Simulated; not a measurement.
# Pb2Ga4O8, PBE: a self-consistent calculation at fixed positions

Program: an electronic-structure code (development build), plane waves with its own PAW datasets. The cell matches entry 2002297 of the Crystallography Open Database, at 1.023 times its volume per atom.

## Input

Lengths are in Å, energies in eV and positions fractional. Keys for the starting density, mixing and convergence are left out.

```yaml
crystal:
  lattice:
    - [2.879186, 0.0, 4.601272]
    - [0.0, 8.641317, 0.0]
    - [-2.549476, 0.0, 4.601272]
  atoms:
    - { symbol: Pb, position: [0.0599, 0.25, 0.9703] }
    - { symbol: Pb, position: [0.947, 0.7501, 0.027] }
    - { symbol: Ga, position: [0.3488, 0.0535, 0.3639] }
    - { symbol: Ga, position: [0.6585, 0.9486, 0.7095] }
    - { symbol: Ga, position: [0.6576, 0.5523, 0.7098] }
    - { symbol: Ga, position: [0.3478, 0.4476, 0.364] }
    - { symbol: O, position: [0.3684, 0.0607, 0.0031] }
    - { symbol: O, position: [0.3668, 0.4426, 0.9999] }
    - { symbol: O, position: [0.0042, 0.9985, 0.6711] }
    - { symbol: O, position: [0.001, 0.5028, 0.6714] }
    - { symbol: O, position: [0.6349, 0.8408, 0.3663] }
    - { symbol: O, position: [0.6399, 0.5608, 0.3643] }
    - { symbol: O, position: [0.6242, 0.7523, 0.8641] }
    - { symbol: O, position: [0.3868, 0.2494, 0.4838] }
kpoints:
  mp_grid: { grid: [4, 2, 4], shift: [0.5, 0.5, 0.0] }
magnetization:
  spin_polarized: false
scf:
  occupations: { method: fermi_dirac }
  lower_state_search: "off"
hamiltonian:
  pseudopotentials: { kind: paw }
  xc: pbe
basis:
  ecutwfc: 420
```

## Result

- Free energy: -43484.6312 eV per cell, -3106.0451 eV per atom (its zero depends on the PAW datasets)
- Energy extrapolated to zero smearing: -43484.6312 eV per cell
- Valence electrons: 128
- k-points at the start of the run: 16
- Spin: not polarised

Electrons near each atom are the smooth valence density's integral over a sphere (radii in Å: Pb 1.40, Ga 1.40, O 0.95). The spheres may overlap, only waves up to 11 Å⁻¹ are summed, and the values aren't ionic charges.

| Atom | Electrons |
|---|---|
| Pb 1 | 11.85 |
| Pb 2 | 12.20 |
| Ga 3 | 12.81 |
| Ga 4 | 12.95 |
| Ga 5 | 13.25 |
| Ga 6 | 13.16 |
| O 7 | 5.71 |
| O 8 | 5.71 |
| O 9 | 5.71 |
| O 10 | 5.72 |
| O 11 | 5.65 |
| O 12 | 5.71 |
| O 13 | 5.74 |
| O 14 | 5.73 |

Long-wave Fourier components of the smooth valence density, as the integral over the cell of the density times exp(-iG·r), in electrons:

| h k l | d, Å | Re | Im |
|---|---|---|---|
| 0 1 0 | 8.641 | -2.30 | 3.02 |
| 1 0 0 | 4.748 | -16.2 | 0.33 |
| 0 0 1 | 4.602 | -2.39 | 9.68 |
| 1 0 1 | 4.601 | -2.37 | 9.75 |
| 0 2 0 | 4.321 | 22.6 | 0.87 |
| 1 1 0 | 4.162 | -31.1 | -2.29 |
| 1 -1 0 | 4.162 | 33.5 | -0.78 |
| 0 1 1 | 4.062 | -6.72 | 4.89 |
| 0 1 -1 | 4.062 | 9.33 | 1.84 |
| 1 1 1 | 4.061 | 7.32 | -2.39 |
| 1 -1 1 | 4.061 | -11.5 | 3.01 |
| 1 2 0 | 3.196 | -21.4 | -4.13 |
| 1 -2 0 | 3.196 | -19.4 | -2.84 |
| 0 2 1 | 3.150 | -24.8 | 6.35 |

This state isn't known to be the ground state.
